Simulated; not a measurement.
# Au2, r2SCAN: a self-consistent calculation at fixed positions

Program: an electronic-structure code (development build), plane waves with its own PAW datasets. The system is an isolated atom, molecule or cluster in a periodic box.

## Input

Lengths are in Å, energies in eV and positions fractional. Keys for the starting density, mixing and convergence are left out.

```yaml
crystal:
  lattice:
    - [13.617776, 0.0, 0.0]
    - [0.0, 10.015338, 0.0]
    - [0.0, 0.0, 9.794703]
  atoms:
    - { symbol: Au, position: [0.070564, 0.446906, 0.065423] }
    - { symbol: Au, position: [0.234734, 0.29723, 0.961518] }
kpoints:
  mp_grid: { grid: [1, 1, 1], shift: [0.0, 0.0, 0.0] }
magnetization:
  spin_polarized: false
scf:
  occupations: { method: fermi_dirac }
  lower_state_search: "off"
hamiltonian:
  pseudopotentials: { kind: paw }
  xc: r2scan
basis:
  ecutwfc: 500
```

## Result

- Free energy: -26322.0088 eV per cell, -13161.0044 eV per atom (its zero depends on the PAW datasets)
- Energy extrapolated to zero smearing: -26322.0086 eV per cell
- Valence electrons: 38
- k-points at the start of the run: 1
- Spin: not polarised

Electrons near each atom are the smooth valence density's integral over a sphere (radii in Å: Au 1.40). The spheres may overlap, only waves up to 11 Å⁻¹ are summed, and the values aren't ionic charges.

| Atom | Electrons |
|---|---|
| Au 1 | 17.59 |
| Au 2 | 17.60 |

Long-wave Fourier components of the smooth valence density, as its integral over the cell times exp(-iG·r), in electrons:

| h k l | d, Å | Re | Im |
|---|---|---|---|
| 1 0 0 | 13.618 | 18.5 | -26.4 |
| 0 1 0 | 10.015 | -22.4 | -23.3 |
| 0 0 1 | 9.795 | 34.1 | -2.89 |
| 1 1 0 | 8.068 | -34.8 | 5.45 |
| 1 -1 0 | 8.068 | 3.77 | 19.4 |
| 1 0 1 | 7.952 | 17.4 | -29.9 |
| 1 0 -1 | 7.952 | 15.2 | -18.1 |
| 0 1 1 | 7.003 | -18.3 | -16.0 |
| 0 1 -1 | 7.003 | -21.5 | -26.5 |
| 2 0 0 | 6.809 | -6.08 | -16.8 |
| 1 1 1 | 6.228 | -31.4 | 7.68 |
| 1 1 -1 | 6.228 | -31.3 | 2.21 |
| 1 -1 1 | 6.228 | 7.29 | 25.7 |
| 1 -1 -1 | 6.228 | 0.95 | 8.84 |

This state isn't known to be the ground state.
